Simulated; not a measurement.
# In12O18, r2SCAN: a self-consistent calculation at fixed positions

Program: an electronic-structure code (development build), plane waves with its own PAW datasets. The cell is a slab in vacuum. It was generated, and needn't be a real material.

## Input

Lengths are in Å, energies in eV and positions fractional. Keys for the starting density, mixing and convergence are left out.

```yaml
crystal:
  lattice:
    - [5.417417, 0.0, 0.0]
    - [-2.644175, -4.983719, 0.0]
    - [0.0, 0.0, 22.317208]
  atoms:
    - { symbol: In, position: [0.519699, 0.952767, 0.092292] }
    - { symbol: In, position: [0.887653, 0.662342, 0.289883] }
    - { symbol: In, position: [0.252614, 0.392589, 0.489636] }
    - { symbol: In, position: [0.230506, 0.359472, 0.044597] }
    - { symbol: In, position: [0.595082, 0.086997, 0.244417] }
    - { symbol: In, position: [0.95719, 0.801518, 0.443707] }
    - { symbol: In, position: [0.906756, 0.718651, 0.146963] }
    - { symbol: In, position: [0.268, 0.43093, 0.348071] }
    - { symbol: In, position: [0.636334, 0.159617, 0.540021] }
    - { symbol: In, position: [0.217039, 0.326693, 0.186665] }
    - { symbol: In, position: [0.53168, 0.993784, 0.390927] }
    - { symbol: In, position: [0.934619, 0.741746, 0.59124] }
    - { symbol: O, position: [0.553581, 0.724358, 0.004764] }
    - { symbol: O, position: [0.934254, 0.469845, 0.210282] }
    - { symbol: O, position: [0.296449, 0.182639, 0.403622] }
    - { symbol: O, position: [0.496792, 0.553052, 0.126376] }
    - { symbol: O, position: [0.830104, 0.276297, 0.324533] }
    - { symbol: O, position: [0.209973, 0.014766, 0.522599] }
    - { symbol: O, position: [0.072114, 0.65103, 0.066456] }
    - { symbol: O, position: [0.429136, 0.390128, 0.266391] }
    - { symbol: O, position: [0.786732, 0.08021, 0.466296] }
    - { symbol: O, position: [0.489632, 0.184624, 0.030976] }
    - { symbol: O, position: [0.859482, 0.922188, 0.227749] }
    - { symbol: O, position: [0.244904, 0.654689, 0.4232] }
    - { symbol: O, position: [0.950429, 0.088852, 0.105589] }
    - { symbol: O, position: [0.294838, 0.808452, 0.306433] }
    - { symbol: O, position: [0.664816, 0.536654, 0.506632] }
    - { symbol: O, position: [0.351843, 0.007906, 0.166502] }
    - { symbol: O, position: [0.721373, 0.739123, 0.368615] }
    - { symbol: O, position: [0.048415, 0.455504, 0.565158] }
kpoints:
  mp_grid: { grid: [4, 4, 1], shift: [0.0, 0.0, 0.0] }
magnetization:
  spin_polarized: false
scf:
  occupations: { method: fermi_dirac }
  lower_state_search: "off"
hamiltonian:
  pseudopotentials: { kind: paw }
  xc: r2scan
basis:
  ecutwfc: 500
```

## Result

- Free energy: -77571.1765 eV per cell, -2585.7059 eV per atom (its zero depends on the PAW datasets)
- Energy extrapolated to zero smearing: -77571.0120 eV per cell
- Valence electrons: 264
- k-points at the start of the run: 10
- Spin: not polarised

Electrons near each atom are the smooth valence density's integral over a sphere (radii in Å: In 1.40, O 0.95). The spheres may overlap, only waves up to 11 Å⁻¹ are summed, and the values aren't ionic charges.

| Atom | Electrons |
|---|---|
| In 1 | 11.86 |
| In 2 | 11.85 |
| In 3 | 11.70 |
| In 4 | 11.52 |
| In 5 | 11.69 |
| In 6 | 11.72 |
| In 7 | 11.82 |
| In 8 | 11.87 |
| In 9 | 11.68 |
| In 10 | 11.76 |
| In 11 | 11.98 |
| In 12 | 11.49 |
| O 13 | 5.36 |
| O 14 | 5.80 |
| O 15 | 5.84 |
| O 16 | 5.80 |
| O 17 | 5.74 |
| O 18 | 5.74 |
| O 19 | 5.56 |
| O 20 | 5.76 |
| O 21 | 5.80 |
| O 22 | 5.57 |
| O 23 | 5.76 |
| O 24 | 5.86 |
| O 25 | 5.74 |
| O 26 | 5.79 |
| O 27 | 5.77 |
| O 28 | 5.80 |
| O 29 | 5.79 |
| O 30 | 5.69 |

Long-wave Fourier components of the smooth valence density, as its integral over the cell times exp(-iG·r), in electrons:

| h k l | d, Å | Re | Im |
|---|---|---|---|
| 0 0 1 | 22.317 | -43.6 | -125 |
| 0 0 2 | 11.159 | 31.1 | -23.3 |
| 0 0 3 | 7.439 | -22.2 | -15.7 |
| 0 0 4 | 5.579 | 6.36 | -25.4 |
| 0 1 0 | 4.984 | -1.15 | 3.51 |
| 0 1 1 | 4.864 | 0.05 | -2.54 |
| 0 1 -1 | 4.864 | -0.14 | -0.24 |
| 1 0 0 | 4.786 | 0.46 | -6.75 |
| 1 -1 0 | 4.734 | 2.54 | -2.95 |
| 1 0 1 | 4.679 | -19.3 | -1.09 |
| 1 0 -1 | 4.679 | -8.98 | -14.1 |
| 1 -1 1 | 4.631 | 8.60 | 11.0 |
| 1 -1 -1 | 4.631 | -0.36 | 13.2 |
| 0 1 2 | 4.551 | 1.38 | -3.41 |

This state isn't known to be the ground state.
